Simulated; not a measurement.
# SiH4, a composed functional: a self-consistent calculation at fixed positions

Program: an electronic-structure code (development build), plane waves with its own PAW datasets. The system is an isolated atom, molecule or cluster in a periodic box.

## Input

Lengths are in Å, energies in eV and positions fractional. Keys for the starting density, mixing and convergence are left out.

```yaml
crystal:
  lattice:
    - [13.458319, 0.0, 0.0]
    - [0.0, 13.604107, 0.0]
    - [0.0, 0.0, 13.259206]
  atoms:
    - { symbol: Si, position: [0.519380116, 0.51134686, 0.531201863] }
    - { symbol: H, position: [0.526533949, 0.521740214, 0.425447448] }
    - { symbol: H, position: [0.580846948, 0.585338778, 0.574552552] }
    - { symbol: H, position: [0.419153052, 0.534642844, 0.564417767] }
    - { symbol: H, position: [0.548653396, 0.414661222, 0.566121352] }
kpoints:
  mp_grid: { grid: [1, 1, 1], shift: [0, 0, 0] }
magnetization:
  spin_polarized: false
scf:
  occupations: { method: gaussian, width: 0.0612 }
hamiltonian:
  pseudopotentials: { kind: paw }
  xc:
    exchange: pbe
    correlation: pbe
    exx: { coeff: 0.364, omega: 0.256 }
basis:
  ecutwfc: 420
```

## Result

- Free energy: -700.0786 eV per cell, -140.0157 eV per atom (its zero depends on the PAW datasets)
- Valence electrons: 8
- k-points at the start of the run: 1
- Spin: not polarised

Electrons near each atom are the smooth valence density's integral over a sphere (radii in Å: Si 1.40, H 0.66). The spheres may overlap, only waves up to 11 Å⁻¹ are summed, and the values aren't ionic charges.

| Atom | Electrons |
|---|---|
| Si 1 | 4.23 |
| H 2 | 0.77 |
| H 3 | 0.77 |
| H 4 | 0.75 |
| H 5 | 0.75 |

Long-wave Fourier components of the smooth valence density, as its integral over the cell times exp(-iG·r), in electrons:

| h k l | d, Å | Re | Im |
|---|---|---|---|
| 0 1 0 | 13.604 | -7.36 | 0.63 |
| 1 0 0 | 13.458 | -7.34 | 0.91 |
| 0 0 1 | 13.259 | -7.21 | 1.52 |
| 1 1 0 | 9.568 | 6.71 | -1.30 |
| 1 -1 0 | 9.568 | 6.80 | -0.24 |
| 0 1 1 | 9.495 | 6.55 | -1.89 |
| 0 1 -1 | 9.495 | 6.74 | 0.78 |
| 1 0 1 | 9.445 | 6.47 | -2.15 |
| 1 0 -1 | 9.445 | 6.77 | 0.52 |
| 1 1 1 | 7.759 | -5.89 | 2.32 |
| 1 1 -1 | 7.759 | -6.24 | -0.01 |
| 1 -1 1 | 7.759 | -6.09 | 1.39 |
| 1 -1 -1 | 7.759 | -6.18 | -0.96 |
| 0 2 0 | 6.802 | 5.69 | -1.12 |

This state isn't known to be the ground state.
